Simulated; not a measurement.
# Si2S2Zr2, r2SCAN: a self-consistent calculation at fixed positions

Program: an electronic-structure code (development build), plane waves with its own PAW datasets. The cell is strained, with displaced atoms. It was generated, and needn't be a real material.

## Input

Lengths are in Å, energies in eV and positions fractional. Keys for the starting density, mixing and convergence are left out.

```yaml
crystal:
  lattice:
    - [3.532791, -0.110621, 0.000571]
    - [-0.110621, 3.639488, 0.060047]
    - [0.001297, 0.136501, 8.30759]
  atoms:
    - { symbol: Si, position: [0.976767, 0.991151, 0.015788] }
    - { symbol: Si, position: [0.513576, 0.47322, 0.996337] }
    - { symbol: S, position: [0.972365, 0.520307, 0.610759] }
    - { symbol: S, position: [0.526003, 0.960332, 0.36388] }
    - { symbol: Zr, position: [0.979387, 0.486248, 0.28127] }
    - { symbol: Zr, position: [0.466738, 0.013426, 0.735016] }
kpoints:
  mp_grid: { grid: [5, 5, 2], shift: [0.0, 0.0, 0.0] }
magnetization:
  spin_polarized: false
scf:
  occupations: { method: methfessel_paxton, width: 0.0551 }
  lower_state_search: "off"
hamiltonian:
  pseudopotentials: { kind: paw }
  xc: r2scan
basis:
  ecutwfc: 500
```

## Result

- Free energy: -11487.1521 eV per cell, -1914.5253 eV per atom (its zero depends on the PAW datasets)
- Energy extrapolated to zero smearing: -11487.1518 eV per cell
- Valence electrons: 44
- k-points at the start of the run: 26
- Spin: not polarised

Electrons near each atom are the smooth valence density's integral over a sphere (radii in Å: Si 1.40, S 1.32, Zr 1.40). The spheres may overlap, only waves up to 11 Å⁻¹ are summed, and the values aren't ionic charges.

| Atom | Electrons |
|---|---|
| Si 1 | 3.53 |
| Si 2 | 3.53 |
| S 3 | 5.47 |
| S 4 | 5.56 |
| Zr 5 | 10.07 |
| Zr 6 | 9.93 |

Long-wave Fourier components of the smooth valence density, as the integral over the cell of the density times exp(-iG·r), in electrons:

| h k l | d, Å | Re | Im |
|---|---|---|---|
| 0 0 1 | 8.304 | -3.95 | -0.71 |
| 0 0 2 | 4.152 | -10.9 | 1.29 |
| 0 1 0 | 3.633 | -0.08 | -0.11 |
| 1 0 0 | 3.528 | 0.08 | 0.99 |
| 0 1 1 | 3.369 | 1.45 | 7.74 |
| 0 1 -1 | 3.289 | 0.70 | -9.23 |
| 1 0 1 | 3.249 | 1.23 | -8.98 |
| 1 0 -1 | 3.245 | -3.22 | 8.03 |
| 0 1 2 | 2.780 | -1.18 | 2.09 |
| 0 0 3 | 2.768 | 8.83 | -0.07 |
| 1 0 2 | 2.691 | 0.44 | -0.96 |
| 0 1 -2 | 2.691 | -0.78 | -0.47 |
| 1 0 -2 | 2.686 | 1.30 | 2.20 |
| 1 -1 0 | 2.613 | -12.1 | -1.55 |

This state isn't known to be the ground state.
